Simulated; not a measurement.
# CoSc3P4, r2SCAN: a self-consistent calculation at fixed positions

Program: an electronic-structure code (development build), plane waves with its own PAW datasets. The cell is a known structure type with other elements put in, at an estimated volume. It was generated, and needn't be a real material.

## Input

Lengths are in Å, energies in eV and positions fractional. Keys for the starting density, mixing and convergence are left out.

```yaml
crystal:
  lattice:
    - [0.0, 4.865246, 0.0]
    - [3.775182, 0.0, 0.0]
    - [1.887591, 2.432623, -6.671082]
  atoms:
    - { symbol: Co, position: [0.0, 0.5, 0.0] }
    - { symbol: Sc, position: [0.5, 0.0, 0.0] }
    - { symbol: Sc, position: [0.81199, 0.81199, 0.37602] }
    - { symbol: Sc, position: [0.18801, 0.18801, 0.62398] }
    - { symbol: P, position: [0.45864, 0.62484, 0.75032] }
    - { symbol: P, position: [0.79104, 0.62484, 0.75032] }
    - { symbol: P, position: [0.54136, 0.37516, 0.24968] }
    - { symbol: P, position: [0.20896, 0.37516, 0.24968] }
kpoints:
  mp_grid: { grid: [4, 5, 3], shift: [0.0, 0.0, 0.0] }
magnetization:
  spin_polarized: false
scf:
  occupations: { method: tetrahedron }
  lower_state_search: "off"
hamiltonian:
  pseudopotentials: { kind: paw }
  xc: r2scan
basis:
  ecutwfc: 500
```

## Result

- Free energy: -14588.8002 eV per cell, -1823.6000 eV per atom (its zero depends on the PAW datasets)
- Valence electrons: 70
- k-points at the start of the run: 31
- Spin: not polarised

Electrons near each atom are the smooth valence density's integral over a sphere (radii in Å: Co 1.39, Sc 1.40, P 1.39). The spheres may overlap, only waves up to 11 Å⁻¹ are summed, and the values aren't ionic charges.

| Atom | Electrons |
|---|---|
| Co 1 | 16.97 |
| Sc 2 | 9.82 |
| Sc 3 | 9.75 |
| Sc 4 | 9.75 |
| P 5 | 5.89 |
| P 6 | 5.89 |
| P 7 | 5.89 |
| P 8 | 5.89 |

Long-wave Fourier components of the smooth valence density, as its integral over the cell times exp(-iG·r), in electrons:

| h k l | d, Å | Re | Im |
|---|---|---|---|
| 0 0 1 | 6.671 | 11.9 | 0.00 |
| 1 0 0 | 4.571 | 8.24 | 0.00 |
| 1 0 1 | 4.571 | 8.25 | 0.00 |
| 0 1 0 | 3.633 | -8.02 | 0.00 |
| 0 1 1 | 3.633 | -8.02 | 0.00 |
| 0 0 2 | 3.336 | 11.4 | 0.00 |
| 1 0 2 | 3.283 | -2.87 | 0.00 |
| 1 0 -1 | 3.283 | -2.87 | 0.00 |
| 1 1 1 | 2.983 | -2.46 | 0.00 |
| 1 -1 0 | 2.983 | -2.46 | 0.00 |
| 0 1 2 | 2.878 | -12.7 | 0.00 |
| 0 1 -1 | 2.878 | -12.7 | 0.00 |
| 1 1 0 | 2.723 | -26.1 | 0.00 |
| 1 1 2 | 2.723 | -26.1 | 0.00 |

This state isn't known to be the ground state.
